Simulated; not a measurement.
# Ca2Mn2Cu2, a composed functional: a self-consistent calculation at fixed positions

Program: an electronic-structure code (development build), plane waves with its own PAW datasets. The cell is a known structure type with other elements put in, at an estimated volume. It was generated, and needn't be a real material.

## Input

Lengths are in Å, energies in eV and positions fractional. Keys for the starting density, mixing and convergence are left out.

```yaml
crystal:
  lattice:
    - [4.051138, 0.0, 0.0]
    - [-2.025569, 3.508389, 0.0]
    - [0.0, 0.0, 7.414192]
  atoms:
    - { symbol: Ca, position: [0.0, 0.0, 0.0] }
    - { symbol: Ca, position: [0.0, 0.0, 0.5] }
    - { symbol: Mn, position: [0.3333, 0.6667, 0.75] }
    - { symbol: Mn, position: [0.6666, 0.3333, 0.25] }
    - { symbol: Cu, position: [0.3333, 0.6667, 0.25] }
    - { symbol: Cu, position: [0.6666, 0.3333, 0.75] }
kpoints:
  mp_grid: { grid: [5, 5, 3], shift: [0.0, 0.0, 0.0] }
magnetization:
  spin_polarized: false
scf:
  occupations: { method: fermi_dirac }
  lower_state_search: "off"
hamiltonian:
  pseudopotentials: { kind: paw }
  xc: { exchange: r2scan, correlation: pbe }
basis:
  ecutwfc: 500
```

## Result

- Free energy: -24705.0092 eV per cell, -4117.5015 eV per atom (its zero depends on the PAW datasets)
- Energy extrapolated to zero smearing: -24704.8104 eV per cell
- Valence electrons: 88
- k-points at the start of the run: 18
- Spin: not polarised

Electrons near each atom are the smooth valence density's integral over a sphere (radii in Å: Ca 1.40, Mn 1.40, Cu 1.40). The spheres may overlap, only waves up to 11 Å⁻¹ are summed, and the values aren't ionic charges.

| Atom | Electrons |
|---|---|
| Ca 1 | 8.58 |
| Ca 2 | 8.58 |
| Mn 3 | 14.50 |
| Mn 4 | 14.50 |
| Cu 5 | 18.84 |
| Cu 6 | 18.84 |

Long-wave Fourier components of the smooth valence density, as its integral over the cell times exp(-iG·r), in electrons:

| h k l | d, Å | Re | Im |
|---|---|---|---|
| 0 0 2 | 3.707 | -41.9 | 0.00 |
| 0 1 0 | 3.508 | -14.1 | 0.00 |
| 1 0 0 | 3.508 | -14.1 | -0.01 |
| 1 -1 0 | 3.508 | -14.1 | -0.01 |
| 0 1 1 | 3.171 | 7.27 | 0.00 |
| 0 1 -1 | 3.171 | -7.27 | 0.00 |
| 1 0 1 | 3.171 | -7.27 | 0.00 |
| 1 0 -1 | 3.171 | 7.27 | 0.00 |
| 1 -1 1 | 3.171 | 7.27 | 0.00 |
| 1 -1 -1 | 3.171 | -7.27 | 0.00 |
| 0 1 2 | 2.548 | 32.3 | 0.00 |
| 0 1 -2 | 2.548 | 32.3 | 0.00 |
| 1 0 2 | 2.548 | 32.3 | 0.01 |
| 1 0 -2 | 2.548 | 32.3 | 0.01 |

This state isn't known to be the ground state.
